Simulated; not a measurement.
# Ga2Mo6, r2SCAN: a self-consistent calculation at fixed positions

Program: an electronic-structure code (development build), plane waves with its own PAW datasets. The cell matches entry 4003977 of the Crystallography Open Database, at 1.039 times its volume per atom.

## Input

Lengths are in Å, energies in eV and positions fractional. Keys for the starting density, mixing and convergence are left out.

```yaml
crystal:
  lattice:
    - [5.00213576, 0.0, 0.0]
    - [0.0, 5.00213576, 0.0]
    - [0.0, 0.0, 5.00213576]
  atoms:
    - { symbol: Ga, position: [0.0, 0.0, 0.0] }
    - { symbol: Ga, position: [0.5, 0.5, 0.5] }
    - { symbol: Mo, position: [0.25, 0.0, 0.5] }
    - { symbol: Mo, position: [0.5, 0.75, 0.0] }
    - { symbol: Mo, position: [0.75, 0.0, 0.5] }
    - { symbol: Mo, position: [0.5, 0.25, 0.0] }
    - { symbol: Mo, position: [0.0, 0.5, 0.75] }
    - { symbol: Mo, position: [0.0, 0.5, 0.25] }
kpoints:
  mp_grid: { grid: [4, 4, 4], shift: [0.0, 0.0, 0.0] }
magnetization:
  spin_polarized: false
scf:
  occupations: { method: gaussian, width: 0.0747 }
  lower_state_search: "off"
hamiltonian:
  pseudopotentials: { kind: paw }
  xc: r2scan
basis:
  ecutwfc: 500
```

## Result

- Free energy: -37387.4104 eV per cell, -4673.4263 eV per atom (its zero depends on the PAW datasets)
- Energy extrapolated to zero smearing: -37387.4062 eV per cell
- Valence electrons: 110
- k-points at the start of the run: 10
- Spin: not polarised

Electrons near each atom are the smooth valence density's integral over a sphere (radii in Å: Ga 1.40, Mo 1.40). The spheres may overlap, only waves up to 11 Å⁻¹ are summed, and the values aren't ionic charges.

| Atom | Electrons |
|---|---|
| Ga 1 | 12.50 |
| Ga 2 | 12.50 |
| Mo 3 | 12.73 |
| Mo 4 | 12.73 |
| Mo 5 | 12.73 |
| Mo 6 | 12.73 |
| Mo 7 | 12.73 |
| Mo 8 | 12.73 |

Long-wave Fourier components of the smooth valence density, as its integral over the cell times exp(-iG·r), in electrons:

| h k l | d, Å | Re | Im |
|---|---|---|---|
| 0 1 1 | 3.537 | 1.81 | 0.00 |
| 0 1 -1 | 3.537 | 1.81 | 0.00 |
| 1 0 1 | 3.537 | 1.81 | 0.00 |
| 1 0 -1 | 3.537 | 1.81 | 0.00 |
| 1 1 0 | 3.537 | 1.81 | 0.00 |
| 1 -1 0 | 3.537 | 1.81 | 0.00 |
| 0 0 2 | 2.501 | 28.7 | 0.00 |
| 0 2 0 | 2.501 | 28.7 | 0.00 |
| 2 0 0 | 2.501 | 28.7 | 0.00 |
| 0 1 2 | 2.237 | 20.8 | 0.00 |
| 0 1 -2 | 2.237 | 20.8 | 0.00 |
| 0 2 1 | 2.237 | -20.8 | 0.00 |
| 0 2 -1 | 2.237 | -20.8 | 0.00 |
| 1 0 2 | 2.237 | -20.8 | 0.00 |

This state isn't known to be the ground state.
